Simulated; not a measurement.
# BaTiO3, PBE0: a self-consistent calculation at fixed positions

Program: an electronic-structure code (development build), plane waves with its own PAW datasets. The cell matches entry 9014668 of the Crystallography Open Database, at 0.979 times its volume per atom.

## Input

Lengths are in Å, energies in eV and positions fractional. Keys for the starting density, mixing and convergence are left out.

```yaml
crystal:
  lattice:
    - [3.96997842, 0.0, 0.0]
    - [0.0, 3.96997842, 0.0]
    - [0.0, 0.0, 3.99320976]
  atoms:
    - { symbol: Ba, position: [0.0, 0.0, 0.0] }
    - { symbol: Ti, position: [0.5, 0.5, 0.5021] }
    - { symbol: O, position: [0.5, 0.5, 0.9847] }
    - { symbol: O, position: [0.5, 0.0, 0.513] }
    - { symbol: O, position: [0.0, 0.5, 0.513] }
kpoints:
  mp_grid: { grid: [2, 2, 2], shift: [0, 0, 0] }
magnetization:
  spin_polarized: true
scf:
  occupations: { method: gaussian, width: 0.0173 }
hamiltonian:
  pseudopotentials: { kind: paw }
  xc: pbe0
basis:
  ecutwfc: 420
```

## Result

The hybrid ran on the mesh above. Its free energy and density were then corrected to a 5×5×5 mesh, by adding the change that a PBE run showed between the two meshes.

- Free energy: -10162.9479 eV per cell, -2032.5896 eV per atom (its zero depends on the PAW datasets)
- Valence electrons: 40
- k-points at the start of the run: 6
- Spin: collinear, with every site's spin moment under 0.01 μB

Electrons near each atom are the smooth valence density's integral over a sphere (radii in Å: Ba 1.40, Ti 1.40, O 0.95). The spheres may overlap, only waves up to 11 Å⁻¹ are summed, and the values aren't ionic charges.

| Atom | Electrons |
|---|---|
| Ba 1 | 7.44 |
| Ti 2 | 11.71 |
| O 3 | 5.76 |
| O 4 | 5.76 |
| O 5 | 5.76 |

Long-wave Fourier components of the smooth valence density, as its integral over the cell times exp(-iG·r), in electrons:

| h k l | d, Å | Re | Im |
|---|---|---|---|
| 0 0 1 | 3.993 | -8.46 | 1.48 |
| 0 1 0 | 3.970 | -8.47 | 0.00 |
| 1 0 0 | 3.970 | -8.47 | 0.00 |
| 0 1 1 | 2.815 | 5.40 | -0.52 |
| 0 1 -1 | 2.815 | 5.40 | 0.52 |
| 1 0 1 | 2.815 | 5.40 | -0.52 |
| 1 0 -1 | 2.815 | 5.40 | 0.52 |
| 1 1 0 | 2.807 | 5.35 | 0.00 |
| 1 -1 0 | 2.807 | 5.35 | 0.00 |
| 1 1 1 | 2.296 | 7.05 | -0.16 |
| 1 1 -1 | 2.296 | 7.05 | 0.16 |
| 1 -1 1 | 2.296 | 7.05 | -0.16 |
| 1 -1 -1 | 2.296 | 7.05 | 0.16 |
| 0 0 2 | 1.997 | 14.6 | -0.52 |

This state isn't known to be the ground state. A hybrid can settle in a wrong state on a partly filled d or f shell, so these values are doubtful.
